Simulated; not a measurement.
# Mo2S4, BLYP with spin-orbit coupling: a self-consistent calculation at fixed positions

Program: an electronic-structure code (development build), plane waves with its own PAW datasets. The cell is strained, with displaced atoms. It was generated, and needn't be a real material.

## Input

Lengths are in Å, energies in eV and positions fractional. Keys for the starting density, mixing and convergence are left out.

```yaml
crystal:
  lattice:
    - [3.277656, -0.038787, 0.056242]
    - [-1.672419, 2.819617, 0.023529]
    - [0.218758, 0.231976, 12.489865]
  atoms:
    - { symbol: Mo, position: [0.337499, 0.654451, 0.250652], spin: 2, spin_axis: [0.01751, 0.01857, 0.99967] }
    - { symbol: Mo, position: [0.6709, 0.330126, 0.745766], spin: 2, spin_axis: [0.01751, 0.01857, 0.99967] }
    - { symbol: S, position: [0.307182, 0.653876, 0.625734] }
    - { symbol: S, position: [0.633708, 0.320698, 0.123075] }
    - { symbol: S, position: [0.322851, 0.61501, 0.877204] }
    - { symbol: S, position: [0.651999, 0.320511, 0.366604] }
kpoints:
  mp_grid: { grid: [6, 6, 2], shift: [0.0, 0.5, 0.0] }
magnetization:
  noncollinear: true
  spin_orbit: true
scf:
  occupations: { method: fermi_dirac }
hamiltonian:
  pseudopotentials: { kind: paw_fr }
  xc: blyp
basis:
  ecutwfc: 420
```

## Result

- Free energy: -13571.4480 eV per cell, -2261.9080 eV per atom (its zero depends on the PAW datasets)
- Energy extrapolated to zero smearing: -13571.4463 eV per cell
- Valence electrons: 52
- k-points at the start of the run: 72
- Spin: spinor wavefunctions, with every site's spin moment under 0.01 μB

Electrons near each atom are the smooth valence density's integral over a sphere (radii in Å: Mo 1.40, S 1.32). The spheres may overlap, only waves up to 11 Å⁻¹ are summed, and the values aren't ionic charges.

| Atom | Electrons |
|---|---|
| Mo 1 | 12.89 |
| Mo 2 | 12.80 |
| S 3 | 5.52 |
| S 4 | 5.41 |
| S 5 | 5.36 |
| S 6 | 5.56 |

Long-wave Fourier components of the smooth valence density, as its integral over the cell times exp(-iG·r), in electrons:

| h k l | d, Å | Re | Im |
|---|---|---|---|
| 0 0 1 | 12.478 | -0.07 | -0.20 |
| 0 0 2 | 6.239 | -24.1 | -0.56 |
| 0 0 3 | 4.159 | 1.56 | 0.47 |
| 0 0 4 | 3.119 | 4.93 | 0.21 |
| 1 -1 0 | 2.858 | -11.1 | 0.50 |
| 0 1 0 | 2.798 | -12.6 | -1.12 |
| 1 0 0 | 2.797 | -11.9 | -0.45 |
| 1 -1 1 | 2.793 | 7.32 | -0.60 |
| 1 -1 -1 | 2.779 | -5.83 | 1.04 |
| 1 0 1 | 2.758 | -6.92 | 0.98 |
| 0 1 1 | 2.752 | 6.39 | -0.29 |
| 0 1 -1 | 2.709 | -6.77 | -0.09 |
| 1 0 -1 | 2.701 | 6.38 | -1.20 |
| 1 -1 2 | 2.610 | 5.57 | 0.28 |

This state isn't known to be the ground state.
